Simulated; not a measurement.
# Ca2Al2F10, PBE: a self-consistent calculation at fixed positions

Program: an electronic-structure code (development build), plane waves with its own PAW datasets. The cell is strained, with displaced atoms. It was generated, and needn't be a real material.

## Input

Lengths are in Å, energies in eV and positions fractional. Keys for the starting density, mixing and convergence are left out.

```yaml
crystal:
  lattice:
    - [4.224633, 3.068484, 0.004536]
    - [4.202689, -3.038221, 0.006157]
    - [3.000658, 0.012513, -6.411293]
  atoms:
    - { symbol: Ca, position: [0.547204, 0.460076, 0.743223] }
    - { symbol: Ca, position: [0.461969, 0.519781, 0.260923] }
    - { symbol: Al, position: [0.986412, 0.027267, 0.993752] }
    - { symbol: Al, position: [0.988863, 0.015159, 0.4897] }
    - { symbol: F, position: [0.968263, 0.059075, 0.721721] }
    - { symbol: F, position: [0.063079, 0.936139, 0.249134] }
    - { symbol: F, position: [0.723778, 0.276654, 0.041959] }
    - { symbol: F, position: [0.727961, 0.256911, 0.496694] }
    - { symbol: F, position: [0.267913, 0.722996, 0.96836] }
    - { symbol: F, position: [0.326926, 0.739468, 0.541347] }
    - { symbol: F, position: [0.757073, 0.746066, 0.131025] }
    - { symbol: F, position: [0.206913, 0.221862, 0.392152] }
    - { symbol: F, position: [0.219864, 0.157728, 0.907899] }
    - { symbol: F, position: [0.801292, 0.75657, 0.62193] }
kpoints:
  mp_grid: { grid: [4, 4, 3], shift: [0.5, 0.0, 0.0] }
magnetization:
  spin_polarized: false
scf:
  occupations: { method: fermi_dirac, width: 0.1024 }
  lower_state_search: "off"
hamiltonian:
  pseudopotentials: { kind: paw }
  xc: pbe
basis:
  ecutwfc: 420
```

## Result

- Free energy: -12810.8098 eV per cell, -915.0578 eV per atom (its zero depends on the PAW datasets)
- Energy extrapolated to zero smearing: -12810.8098 eV per cell
- Valence electrons: 96
- k-points at the start of the run: 24
- Spin: not polarised

Electrons near each atom are the smooth valence density's integral over a sphere (radii in Å: Ca 1.40, Al 1.40, F 0.96). The spheres may overlap, only waves up to 11 Å⁻¹ are summed, and the values aren't ionic charges.

| Atom | Electrons |
|---|---|
| Ca 1 | 8.81 |
| Ca 2 | 8.81 |
| Al 3 | 7.12 |
| Al 4 | 7.25 |
| F 5 | 6.88 |
| F 6 | 6.85 |
| F 7 | 6.87 |
| F 8 | 6.92 |
| F 9 | 6.81 |
| F 10 | 6.79 |
| F 11 | 6.77 |
| F 12 | 6.87 |
| F 13 | 6.94 |
| F 14 | 6.82 |

Long-wave Fourier components of the smooth valence density, as its integral over the cell times exp(-iG·r), in electrons:

| h k l | d, Å | Re | Im |
|---|---|---|---|
| 0 0 1 | 6.415 | -2.10 | 0.24 |
| 1 0 0 | 4.784 | 0.05 | -0.04 |
| 0 1 0 | 4.755 | 1.75 | 0.17 |
| 1 0 1 | 4.441 | -2.82 | -1.19 |
| 0 1 1 | 4.415 | 2.11 | 2.46 |
| 1 1 1 | 4.139 | 1.16 | 1.67 |
| 1 1 0 | 3.819 | 29.1 | -6.91 |
| 1 0 -1 | 3.424 | 2.64 | -2.13 |
| 0 1 -1 | 3.415 | -1.67 | -0.68 |
| 1 1 2 | 3.215 | 2.72 | -5.27 |
| 0 0 2 | 3.208 | 2.42 | -5.45 |
| 1 0 2 | 3.067 | 22.3 | -2.13 |
| 0 1 2 | 3.058 | 19.4 | -1.52 |
| 1 -1 0 | 3.053 | 20.5 | -3.52 |

This state isn't known to be the ground state.
